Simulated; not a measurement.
# Ce2Au4Si4, PBE +U: a self-consistent calculation at fixed positions

Program: an electronic-structure code (development build), plane waves with its own PAW datasets. The cell is a known structure type with other elements put in, at an estimated volume. It was generated, and needn't be a real material.

## Input

Lengths are in Å, energies in eV and positions fractional. Keys for the starting density, mixing and convergence are left out.

```yaml
crystal:
  lattice:
    - [2.22127728, 6.66383185, -5.1521292]
    - [4.44255457, 0.0, 0.0]
    - [-2.22127728, 2.22127728, 5.1521292]
  atoms:
    - { symbol: Ce, position: [0.0, 0.0, 0.0], spin: 1.0 }
    - { symbol: Ce, position: [0.5, 0.0, 0.5], spin: 1.0 }
    - { symbol: Au, position: [0.125, 0.25, 0.625] }
    - { symbol: Au, position: [0.625, 0.25, 0.125] }
    - { symbol: Au, position: [0.375, 0.75, 0.875] }
    - { symbol: Au, position: [0.875, 0.75, 0.375] }
    - { symbol: Si, position: [0.319, 0.362, 0.043] }
    - { symbol: Si, position: [0.819, 0.362, 0.543] }
    - { symbol: Si, position: [0.181, 0.638, 0.457] }
    - { symbol: Si, position: [0.681, 0.638, 0.957] }
kpoints:
  mp_grid: { grid: [3, 5, 4], shift: [0.5, 0.0, 0.5] }
magnetization:
  spin_polarized: true
scf:
  occupations: { method: fermi_dirac }
hamiltonian:
  pseudopotentials: { kind: paw }
  xc: pbe
  hubbard:
    projectors: all-electron-ortho-atomic
    sites: [{ species: Ce, l: f, u_eff: 6.64 }]
basis:
  ecutwfc: 420
```

## Result

- Free energy: -68295.4173 eV per cell, -6829.5417 eV per atom (its zero depends on the PAW datasets)
- Energy extrapolated to zero smearing: -68295.3778 eV per cell
- Valence electrons: 116
- k-points at the start of the run: 30 (the crystal's symmetry wasn't imposed)
- Spin: collinear
- Total spin moment of the cell: about 2.0 μB

Electrons near each atom are the smooth valence density's integral over a sphere (radii in Å: Ce 1.40, Au 1.40, Si 1.40). The spheres may overlap, only waves up to 11 Å⁻¹ are summed, and the values aren't ionic charges. The spin moments are the program's own, from other spheres that don't overlap.

| Atom | Electrons | Spin moment, μB |
|---|---|---|
| Ce 1 | 9.22 | 1.01 |
| Ce 2 | 9.22 | 1.01 |
| Au 3 | 18.08 | 0.00 |
| Au 4 | 18.08 | 0.00 |
| Au 5 | 18.08 | 0.00 |
| Au 6 | 18.08 | 0.00 |
| Si 7 | 3.46 | -0.01 |
| Si 8 | 3.46 | -0.01 |
| Si 9 | 3.46 | -0.01 |
| Si 10 | 3.46 | -0.01 |

Long-wave Fourier components of the smooth valence density, as its integral over the cell times exp(-iG·r), in electrons:

| h k l | d, Å | Re | Im |
|---|---|---|---|
| 1 0 -1 | 5.152 | -48.7 | 0.00 |
| 0 1 0 | 4.080 | 8.42 | 0.00 |
| 1 1 -1 | 4.080 | 8.43 | 0.00 |
| 2 0 0 | 4.080 | 8.42 | 0.00 |
| 1 0 1 | 4.080 | 8.42 | 0.00 |
| 1 -1 1 | 3.141 | -34.3 | 0.00 |
| 2 1 0 | 3.141 | -34.3 | 0.00 |
| 1 -1 -1 | 2.717 | 10.1 | 0.00 |
| 3 0 -1 | 2.717 | 10.0 | 0.00 |
| 2 1 -2 | 2.717 | 10.1 | 0.00 |
| 0 0 2 | 2.717 | 10.0 | 0.00 |
| 2 -1 0 | 2.682 | 48.7 | 0.00 |
| 1 1 1 | 2.682 | 48.7 | 0.00 |
| 3 1 -1 | 2.682 | 48.8 | 0.00 |

This state isn't known to be the ground state. An open f shell has many self-consistent states, and a run often ends in a higher one.
